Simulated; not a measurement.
# Sc4Ru4, a composed functional: a self-consistent calculation at fixed positions

Program: an electronic-structure code (development build), plane waves with its own PAW datasets. The cell is strained, with displaced atoms. It was generated, and needn't be a real material.

## Input

Lengths are in Å, energies in eV and positions fractional. Keys for the starting density, mixing and convergence are left out.

```yaml
crystal:
  lattice:
    - [6.43239, 3.265537, -0.177803]
    - [0.108639, 6.313796, -0.19037]
    - [-0.041309, -0.095185, 3.095925]
  atoms:
    - { symbol: Sc, position: [0.234883, 0.114582, 0.501575] }
    - { symbol: Sc, position: [0.258097, 0.606852, 0.511759] }
    - { symbol: Sc, position: [0.742458, 0.372776, 0.535264] }
    - { symbol: Sc, position: [0.764235, 0.871143, 0.527393] }
    - { symbol: Ru, position: [0.988326, 0.012079, 0.008711] }
    - { symbol: Ru, position: [0.022133, 0.480614, 0.011772] }
    - { symbol: Ru, position: [0.492603, 0.270095, 0.995887] }
    - { symbol: Ru, position: [0.504887, 0.762338, 0.03852] }
kpoints:
  mp_grid: { grid: [3, 3, 6], shift: [0.5, 0.5, 0.5] }
magnetization:
  spin_polarized: false
scf:
  occupations: { method: fermi_dirac }
  lower_state_search: "off"
hamiltonian:
  pseudopotentials: { kind: paw }
  xc: { exchange: { rpbe: 0.28, pbe: 0.72 }, correlation: lda }
basis:
  ecutwfc: 420
```

## Result

- Free energy: -32358.1994 eV per cell, -4044.7749 eV per atom (its zero depends on the PAW datasets)
- Energy extrapolated to zero smearing: -32358.0785 eV per cell
- Valence electrons: 108
- k-points at the start of the run: 27
- Spin: not polarised

Electrons near each atom are the smooth valence density's integral over a sphere (radii in Å: Sc 1.40, Ru 1.40). The spheres may overlap, only waves up to 11 Å⁻¹ are summed, and the values aren't ionic charges.

| Atom | Electrons |
|---|---|
| Sc 1 | 10.10 |
| Sc 2 | 10.08 |
| Sc 3 | 10.05 |
| Sc 4 | 9.97 |
| Ru 5 | 15.41 |
| Ru 6 | 15.37 |
| Ru 7 | 15.38 |
| Ru 8 | 15.31 |

Long-wave Fourier components of the smooth valence density, as its integral over the cell times exp(-iG·r), in electrons:

| h k l | d, Å | Re | Im |
|---|---|---|---|
| 1 0 0 | 6.374 | 0.67 | -1.16 |
| 1 1 0 | 5.725 | 1.15 | 0.50 |
| 0 1 0 | 5.577 | -0.97 | -2.94 |
| 2 1 0 | 3.578 | -1.12 | 2.45 |
| 1 -1 0 | 3.470 | 3.41 | 4.79 |
| 2 0 0 | 3.187 | 13.9 | -1.03 |
| 1 2 0 | 3.151 | 13.9 | -6.68 |
| 0 0 1 | 3.091 | 13.8 | -0.31 |
| 2 2 0 | 2.863 | -2.44 | 2.90 |
| 1 0 -1 | 2.809 | 1.45 | -1.32 |
| 1 1 -1 | 2.798 | 1.45 | -0.78 |
| 0 2 0 | 2.788 | 1.71 | 4.69 |
| 1 0 1 | 2.755 | -2.18 | 0.28 |
| 0 1 -1 | 2.753 | -2.46 | -1.29 |

This state isn't known to be the ground state.
